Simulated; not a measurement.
# Nb4C2, PBE with spin-orbit coupling: a self-consistent calculation at fixed positions

Program: an electronic-structure code (development build), plane waves with its own PAW datasets. The cell is a known structure type with other elements put in, at an estimated volume. It was generated, and needn't be a real material.

## Input

Lengths are in Å, energies in eV and positions fractional. Keys for the starting density, mixing and convergence are left out.

```yaml
crystal:
  lattice:
    - [1.556277, 2.695554, 0.0]
    - [-1.556278, 2.695554, 4.956999]
    - [3.112555, 0.0, 4.956999]
  atoms:
    - { symbol: Nb, position: [0.373995, 0.292705, 0.959305], spin: 1, spin_axis: [0.53177, 0.0, 0.84689] }
    - { symbol: Nb, position: [0.873995, 0.792705, 0.459305], spin: 1, spin_axis: [0.53177, 0.0, 0.84689] }
    - { symbol: Nb, position: [0.126005, 0.207295, 0.540695], spin: 1, spin_axis: [0.53177, 0.0, 0.84689] }
    - { symbol: Nb, position: [0.626005, 0.707295, 0.040695], spin: 1, spin_axis: [0.53177, 0.0, 0.84689] }
    - { symbol: C, position: [0.0, 0.0, 0.0] }
    - { symbol: C, position: [0.5, 0.5, 0.5] }
kpoints:
  mp_grid: { grid: [6, 4, 4], shift: [0.0, 0.5, 0.5] }
magnetization:
  noncollinear: true
  spin_orbit: true
scf:
  occupations: { method: fermi_dirac, width: 0.0519 }
hamiltonian:
  pseudopotentials: { kind: paw_fr }
  xc: pbe
basis:
  ecutwfc: 420
```

## Result

- Free energy: -18718.0364 eV per cell, -3119.6727 eV per atom (its zero depends on the PAW datasets)
- Energy extrapolated to zero smearing: -18718.0260 eV per cell
- Valence electrons: 60
- k-points at the start of the run: 48
- Spin: spinor wavefunctions, with every site's spin moment under 0.01 μB

Electrons near each atom are the smooth valence density's integral over a sphere (radii in Å: Nb 1.40, C 1.06). The spheres may overlap, only waves up to 11 Å⁻¹ are summed, and the values aren't ionic charges.

| Atom | Electrons |
|---|---|
| Nb 1 | 11.55 |
| Nb 2 | 11.55 |
| Nb 3 | 11.55 |
| Nb 4 | 11.55 |
| C 5 | 4.08 |
| C 6 | 4.08 |

Long-wave Fourier components of the smooth valence density, as its integral over the cell times exp(-iG·r), in electrons:

| h k l | d, Å | Re | Im |
|---|---|---|---|
| 0 1 1 | 4.957 | 6.01 | 0.00 |
| 1 1 0 | 2.696 | -7.67 | 0.00 |
| 0 1 -1 | 2.696 | -7.69 | 0.00 |
| 1 0 1 | 2.696 | -7.67 | 0.00 |
| 0 2 2 | 2.478 | -17.3 | 0.00 |
| 1 2 1 | 2.368 | 20.6 | 0.00 |
| 1 0 -1 | 2.368 | -13.5 | 0.00 |
| 0 2 0 | 2.368 | -13.5 | 0.00 |
| 0 0 2 | 2.368 | 20.6 | 0.00 |
| 1 1 2 | 2.368 | -13.5 | 0.00 |
| 1 -1 0 | 2.368 | 20.6 | 0.00 |
| 1 3 2 | 1.825 | 7.93 | 0.00 |
| 1 -1 -2 | 1.825 | 8.12 | 0.00 |
| 0 3 1 | 1.825 | 8.14 | 0.00 |

This state isn't known to be the ground state.
